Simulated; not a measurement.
# O14Sr2Al4B4, a composed functional: a self-consistent calculation at fixed positions

Program: an electronic-structure code (development build), plane waves with its own PAW datasets. The cell is a slab in vacuum. It was generated, and needn't be a real material.

## Input

Lengths are in Å, energies in eV and positions fractional. Keys for the starting density, mixing and convergence are left out.

```yaml
crystal:
  lattice:
    - [4.971471, 0.0, 0.0]
    - [-0.014287, 8.590519, 0.0]
    - [0.0, 0.0, 24.49238923]
  atoms:
    - { symbol: O, position: [0.30214, 0.444962, 0.39555585] }
    - { symbol: O, position: [0.80743, 0.280744, 0.55841915] }
    - { symbol: O, position: [0.226394, 0.754689, 0.36981926] }
    - { symbol: O, position: [0.702677, 0.597164, 0.52939177] }
    - { symbol: O, position: [0.064031, 0.654279, 0.46603402] }
    - { symbol: O, position: [0.594275, 0.515399, 0.6351011] }
    - { symbol: O, position: [0.598674, 0.702183, 0.43566885] }
    - { symbol: O, position: [0.120758, 0.507861, 0.60636137] }
    - { symbol: O, position: [0.236262, 0.106849, 0.42285388] }
    - { symbol: O, position: [0.712943, 0.946254, 0.58713755] }
    - { symbol: O, position: [0.612188, 0.059246, 0.48306191] }
    - { symbol: O, position: [0.101859, 0.909383, 0.65295342] }
    - { symbol: O, position: [0.625718, 0.184243, 0.34704658] }
    - { symbol: O, position: [0.107737, 0.016844, 0.51547162] }
    - { symbol: Sr, position: [0.827093, 0.941161, 0.39040908] }
    - { symbol: Sr, position: [0.286025, 0.754123, 0.57108134] }
    - { symbol: Al, position: [0.276695, 0.603087, 0.42099516] }
    - { symbol: Al, position: [0.780656, 0.463352, 0.59138214] }
    - { symbol: Al, position: [0.307963, 0.248556, 0.364678] }
    - { symbol: Al, position: [0.804643, 0.082879, 0.53265366] }
    - { symbol: B, position: [0.310832, 0.064192, 0.46959939] }
    - { symbol: B, position: [0.811645, 0.889456, 0.63563099] }
    - { symbol: B, position: [0.817384, 0.653425, 0.48475617] }
    - { symbol: B, position: [0.320185, 0.484583, 0.64152992] }
kpoints:
  mp_grid: { grid: [4, 2, 1], shift: [0.0, 0.0, 0.0] }
magnetization:
  spin_polarized: false
scf:
  occupations: { method: fermi_dirac }
  lower_state_search: "off"
hamiltonian:
  pseudopotentials: { kind: paw }
  xc: { exchange: { slater: 0.5, pbe: 0.5 }, correlation: lyp }
efield:
  axis: 3
  dipole_correction: true
basis:
  ecutwfc: 420
```

## Result

- Free energy: -17451.2723 eV per cell, -727.1363 eV per atom (its zero depends on the PAW datasets)
- Energy extrapolated to zero smearing: -17451.0900 eV per cell
- Valence electrons: 128
- k-points at the start of the run: 6
- Spin: not polarised

Electrons near each atom are the smooth valence density's integral over a sphere (radii in Å: O 0.95, Sr 1.40, Al 1.40, B 1.15). The spheres may overlap, only waves up to 11 Å⁻¹ are summed, and the values aren't ionic charges.

| Atom | Electrons |
|---|---|
| O 1 | 5.84 |
| O 2 | 5.72 |
| O 3 | 5.48 |
| O 4 | 5.89 |
| O 5 | 6.04 |
| O 6 | 5.99 |
| O 7 | 5.67 |
| O 8 | 5.92 |
| O 9 | 5.97 |
| O 10 | 5.83 |
| O 11 | 5.89 |
| O 12 | 5.54 |
| O 13 | 5.58 |
| O 14 | 5.82 |
| Sr 15 | 7.98 |
| Sr 16 | 8.00 |
| Al 17 | 5.81 |
| Al 18 | 5.11 |
| Al 19 | 3.01 |
| Al 20 | 5.16 |
| B 21 | 4.68 |
| B 22 | 3.66 |
| B 23 | 5.01 |
| B 24 | 4.25 |

Long-wave Fourier components of the smooth valence density, as the integral over the cell of the density times exp(-iG·r), in electrons:

| h k l | d, Å | Re | Im |
|---|---|---|---|
| 0 0 1 | 24.492 | -105 | 0.26 |
| 0 0 2 | 12.246 | 51.4 | -0.09 |
| 0 1 0 | 8.591 | 7.35 | 17.8 |
| 0 0 3 | 8.164 | 1.64 | -0.29 |
| 0 1 1 | 8.106 | -12.2 | -22.7 |
| 0 1 -1 | 8.106 | -0.45 | -8.16 |
| 0 1 2 | 7.033 | 10.5 | 19.8 |
| 0 1 -2 | 7.033 | -1.45 | -1.18 |
| 0 0 4 | 6.123 | -28.3 | 0.10 |
| 0 1 3 | 5.918 | -4.15 | -9.92 |
| 0 1 -3 | 5.918 | -4.16 | 6.23 |
| 0 1 4 | 4.986 | -0.87 | -2.04 |
| 0 1 -4 | 4.986 | 12.6 | -5.79 |
| 1 0 0 | 4.971 | 0.70 | 0.34 |

This state isn't known to be the ground state.
